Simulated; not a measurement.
# Ag2Dy2, PBE with spin-orbit coupling: a self-consistent calculation at fixed positions

Program: an electronic-structure code (development build), plane waves with its own PAW datasets. The cell matches entry 1509295 of the Crystallography Open Database, at 1.026 times its volume per atom.

## Input

Lengths are in Å, energies in eV and positions fractional. Keys for the starting density, mixing and convergence are left out.

```yaml
crystal:
  lattice:
    - [3.65368224, 3.65368224, 0.0]
    - [3.65368224, -3.65368224, 0.0]
    - [0.0, 0.0, 3.65368224]
  atoms:
    - { symbol: Ag, position: [0.0, 0.0, 0.0] }
    - { symbol: Ag, position: [0.5, 0.5, 0.0] }
    - { symbol: Dy, position: [0.0, 0.5, 0.5], spin: 5, spin_axis: [0.70711, 0.70711, 0.0] }
    - { symbol: Dy, position: [0.5, 0.0, 0.5], spin: 5, spin_axis: [0.70711, 0.70711, 0.0] }
kpoints:
  mp_grid: { grid: [4, 4, 5], shift: [0.5, 0.5, 0.5] }
magnetization:
  noncollinear: true
  spin_orbit: true
scf:
  occupations: { method: fermi_dirac }
hamiltonian:
  pseudopotentials: { kind: paw_fr }
  xc: pbe
basis:
  ecutwfc: 420
```

## Result

- Free energy: -36422.0952 eV per cell, -9105.5238 eV per atom (its zero depends on the PAW datasets)
- Energy extrapolated to zero smearing: -36421.9263 eV per cell
- Valence electrons: 78
- k-points at the start of the run: 12
- Spin: spinor wavefunctions
- Total spin moment of the cell: about (6.5, 6.5, 0.0) μB

Electrons near each atom are the smooth valence density's integral over a sphere (radii in Å: Ag 1.40, Dy 1.40). The spheres may overlap, only waves up to 11 Å⁻¹ are summed, and the values aren't ionic charges. The spin moments are the program's own, under a smooth weight round each atom that overlaps its neighbours', so an atom can show some of a neighbour's spin and they needn't add up to the total.

| Atom | Electrons | Spin moment (x, y, z), μB |
|---|---|---|
| Ag 1 | 18.13 | 0.01, 0.01, 0.00 |
| Ag 2 | 18.13 | 0.01, 0.01, 0.00 |
| Dy 3 | 17.74 | 3.06, 3.06, 0.00 |
| Dy 4 | 17.74 | 3.06, 3.06, 0.00 |

Long-wave Fourier components of the smooth valence density, as its integral over the cell times exp(-iG·r), in electrons:

| h k l | d, Å | Re | Im |
|---|---|---|---|
| 0 0 1 | 3.654 | 0.21 | 0.00 |
| 1 1 0 | 3.654 | 0.17 | 0.00 |
| 1 -1 0 | 3.654 | 0.17 | 0.00 |
| 0 2 0 | 2.583 | 44.7 | 0.00 |
| 1 1 1 | 2.583 | 44.7 | 0.00 |
| 1 1 -1 | 2.583 | 44.7 | 0.00 |
| 1 -1 1 | 2.583 | 44.7 | 0.00 |
| 1 -1 -1 | 2.583 | 44.7 | 0.00 |
| 2 0 0 | 2.583 | 44.7 | 0.00 |
| 0 2 1 | 2.110 | -0.82 | 0.00 |
| 0 2 -1 | 2.110 | -0.82 | 0.00 |
| 2 0 1 | 2.110 | -0.82 | 0.00 |
| 2 0 -1 | 2.110 | -0.82 | 0.00 |
| 0 0 2 | 1.827 | 29.9 | 0.00 |

This state isn't known to be the ground state. An open f shell has many self-consistent states, and a run often ends in a higher one.
